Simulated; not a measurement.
# MgTl, r2SCAN: a self-consistent calculation at fixed positions

Program: an electronic-structure code (development build), plane waves with its own PAW datasets. The cell is a known structure type with other elements put in, at an estimated volume. It was generated, and needn't be a real material.

## Input

Lengths are in Å, energies in eV and positions fractional. Keys for the starting density, mixing and convergence are left out.

```yaml
crystal:
  lattice:
    - [3.569864, 0.0, 0.0]
    - [0.0, 3.569864, 0.0]
    - [0.0, 0.0, 3.569864]
  atoms:
    - { symbol: Mg, position: [0.5, 0.5, 0.5] }
    - { symbol: Tl, position: [0.0, 0.0, 0.0] }
kpoints:
  mp_grid: { grid: [5, 5, 5], shift: [0.0, 0.0, 0.0] }
magnetization:
  spin_polarized: false
scf:
  occupations: { method: fermi_dirac }
  lower_state_search: "off"
hamiltonian:
  pseudopotentials: { kind: paw }
  xc: r2scan
basis:
  ecutwfc: 500
```

## Result

- Free energy: -13385.0196 eV per cell, -6692.5098 eV per atom (its zero depends on the PAW datasets)
- Energy extrapolated to zero smearing: -13385.0120 eV per cell
- Valence electrons: 23
- k-points at the start of the run: 10
- Spin: not polarised

Electrons near each atom are the smooth valence density's integral over a sphere (radii in Å: Mg 1.40, Tl 1.40). The spheres may overlap, only waves up to 11 Å⁻¹ are summed, and the values aren't ionic charges.

| Atom | Electrons |
|---|---|
| Mg 1 | 8.83 |
| Tl 2 | 11.43 |

Long-wave Fourier components of the smooth valence density, as its integral over the cell times exp(-iG·r), in electrons:

| h k l | d, Å | Re | Im |
|---|---|---|---|
| 0 0 1 | 3.570 | 0.62 | 0.00 |
| 0 1 0 | 3.570 | 0.62 | 0.00 |
| 1 0 0 | 3.570 | 0.62 | 0.00 |
| 0 1 1 | 2.524 | 12.0 | 0.00 |
| 0 1 -1 | 2.524 | 12.0 | 0.00 |
| 1 0 1 | 2.524 | 12.0 | 0.00 |
| 1 0 -1 | 2.524 | 12.0 | 0.00 |
| 1 1 0 | 2.524 | 12.0 | 0.00 |
| 1 -1 0 | 2.524 | 12.0 | 0.00 |
| 1 1 1 | 2.061 | -1.87 | 0.00 |
| 1 1 -1 | 2.061 | -1.87 | 0.00 |
| 1 -1 1 | 2.061 | -1.87 | 0.00 |
| 1 -1 -1 | 2.061 | -1.87 | 0.00 |
| 0 0 2 | 1.785 | 8.34 | 0.00 |

This state isn't known to be the ground state.
